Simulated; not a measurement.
# Ge2BaAl2, r2SCAN: a self-consistent calculation at fixed positions

Program: an electronic-structure code (development build), plane waves with its own PAW datasets. The cell is strained, with displaced atoms. It was generated, and needn't be a real material.

## Input

Lengths are in Å, energies in eV and positions fractional. Keys for the starting density, mixing and convergence are left out.

```yaml
crystal:
  lattice:
    - [0.029025, 4.297054, -0.008555]
    - [4.101041, 0.029025, 0.029059]
    - [2.018327, 2.17679, -6.831167]
  atoms:
    - { symbol: Ge, position: [0.379074, 0.360166, 0.28103] }
    - { symbol: Ge, position: [0.624434, 0.607574, 0.757195] }
    - { symbol: Ba, position: [0.03395, 0.08071, 0.007871] }
    - { symbol: Al, position: [0.738761, 0.269503, 0.494022] }
    - { symbol: Al, position: [0.249201, 0.754573, 0.521543] }
kpoints:
  mp_grid: { grid: [5, 5, 3], shift: [0.0, 0.5, 0.0] }
magnetization:
  spin_polarized: false
scf:
  occupations: { method: fermi_dirac }
  lower_state_search: "off"
hamiltonian:
  pseudopotentials: { kind: paw }
  xc: r2scan
basis:
  ecutwfc: 500
```

## Result

- Free energy: -15653.1588 eV per cell, -3130.6318 eV per atom (its zero depends on the PAW datasets)
- Energy extrapolated to zero smearing: -15653.1431 eV per cell
- Valence electrons: 44
- k-points at the start of the run: 38
- Spin: not polarised

Electrons near each atom are the smooth valence density's integral over a sphere (radii in Å: Ge 1.40, Ba 1.40, Al 1.40). The spheres may overlap, only waves up to 11 Å⁻¹ are summed, and the values aren't ionic charges.

| Atom | Electrons |
|---|---|
| Ge 1 | 13.10 |
| Ge 2 | 13.02 |
| Ba 3 | 7.39 |
| Al 4 | 2.04 |
| Al 5 | 2.03 |

Long-wave Fourier components of the smooth valence density, as the integral over the cell of the density times exp(-iG·r), in electrons:

| h k l | d, Å | Re | Im |
|---|---|---|---|
| 0 0 1 | 6.841 | 1.50 | 0.08 |
| 1 0 1 | 4.104 | -9.04 | 0.51 |
| 1 0 0 | 4.095 | -11.2 | -0.96 |
| 0 1 0 | 3.943 | -11.5 | -4.13 |
| 0 1 1 | 3.913 | -10.2 | -2.42 |
| 0 0 2 | 3.420 | -14.4 | 4.37 |
| 1 0 2 | 3.134 | 19.0 | -5.16 |
| 1 0 -1 | 3.121 | 18.4 | 1.01 |
| 0 1 -1 | 3.071 | 17.8 | 1.68 |
| 0 1 2 | 3.028 | 18.6 | -4.17 |
| 1 1 1 | 2.987 | 20.8 | -2.83 |
| 1 -1 0 | 2.946 | 21.4 | -1.33 |
| 1 1 0 | 2.745 | 3.18 | -1.82 |
| 1 1 2 | 2.730 | -0.64 | -1.66 |

This state isn't known to be the ground state.
